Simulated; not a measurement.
# C2B4Li4, r2SCAN: a self-consistent calculation at fixed positions

Program: an electronic-structure code (development build), plane waves with its own PAW datasets. The cell is strained, with displaced atoms. It was generated, and needn't be a real material.

## Input

Lengths are in Å, energies in eV and positions fractional. Keys for the starting density, mixing and convergence are left out.

```yaml
crystal:
  lattice:
    - [4.128782, 0.049691, 0.050933]
    - [0.049691, 4.110057, -0.014848]
    - [0.087439, -0.025491, 7.005929]
  atoms:
    - { symbol: C, position: [0.00319, 0.468643, 0.2107] }
    - { symbol: C, position: [0.471092, 0.959562, 0.767322] }
    - { symbol: B, position: [0.252678, 0.499205, 0.048489] }
    - { symbol: B, position: [0.518018, 0.735053, 0.955042] }
    - { symbol: B, position: [0.783266, 0.518097, 0.018251] }
    - { symbol: B, position: [0.517089, 0.249388, 0.962571] }
    - { symbol: Li, position: [0.005523, 0.988841, 0.49213] }
    - { symbol: Li, position: [0.479929, 0.520636, 0.525597] }
    - { symbol: Li, position: [0.492929, 0.968503, 0.194062] }
    - { symbol: Li, position: [0.983153, 0.487393, 0.790157] }
kpoints:
  mp_grid: { grid: [4, 5, 3], shift: [0.0, 0.0, 0.5] }
magnetization:
  spin_polarized: false
scf:
  occupations: { method: gaussian, width: 0.0383 }
  lower_state_search: "off"
hamiltonian:
  pseudopotentials: { kind: paw }
  xc: r2scan
basis:
  ecutwfc: 500
```

## Result

- Free energy: -1943.2924 eV per cell, -194.3292 eV per atom (its zero depends on the PAW datasets)
- Energy extrapolated to zero smearing: -1943.2914 eV per cell
- Valence electrons: 32
- k-points at the start of the run: 31
- Spin: not polarised

Electrons near each atom are the smooth valence density's integral over a sphere (radii in Å: C 1.06, B 1.15, Li 1.40). The spheres may overlap, only waves up to 11 Å⁻¹ are summed, and the values aren't ionic charges.

| Atom | Electrons |
|---|---|
| C 1 | 3.76 |
| C 2 | 3.59 |
| B 3 | 3.77 |
| B 4 | 3.78 |
| B 5 | 3.74 |
| B 6 | 3.35 |
| Li 7 | 2.44 |
| Li 8 | 2.43 |
| Li 9 | 3.11 |
| Li 10 | 3.18 |

Long-wave Fourier components of the smooth valence density, as its integral over the cell times exp(-iG·r), in electrons:

| h k l | d, Å | Re | Im |
|---|---|---|---|
| 0 0 1 | 7.004 | 7.95 | 0.74 |
| 1 0 0 | 4.127 | -3.52 | -0.38 |
| 0 1 0 | 4.109 | -4.24 | 1.10 |
| 1 0 1 | 3.595 | -3.19 | -2.24 |
| 0 1 -1 | 3.556 | -3.02 | -2.04 |
| 0 1 1 | 3.532 | -4.63 | 1.65 |
| 1 0 -1 | 3.517 | -2.65 | 3.61 |
| 0 0 2 | 3.502 | 1.55 | -1.23 |
| 1 1 0 | 2.948 | -4.59 | -2.14 |
| 1 -1 0 | 2.877 | -4.32 | 1.12 |
| 1 1 1 | 2.729 | -4.59 | -0.15 |
| 1 1 -1 | 2.705 | -6.02 | -0.79 |
| 1 0 2 | 2.704 | -2.57 | 0.96 |
| 1 -1 1 | 2.683 | -4.19 | 0.01 |

This state isn't known to be the ground state.
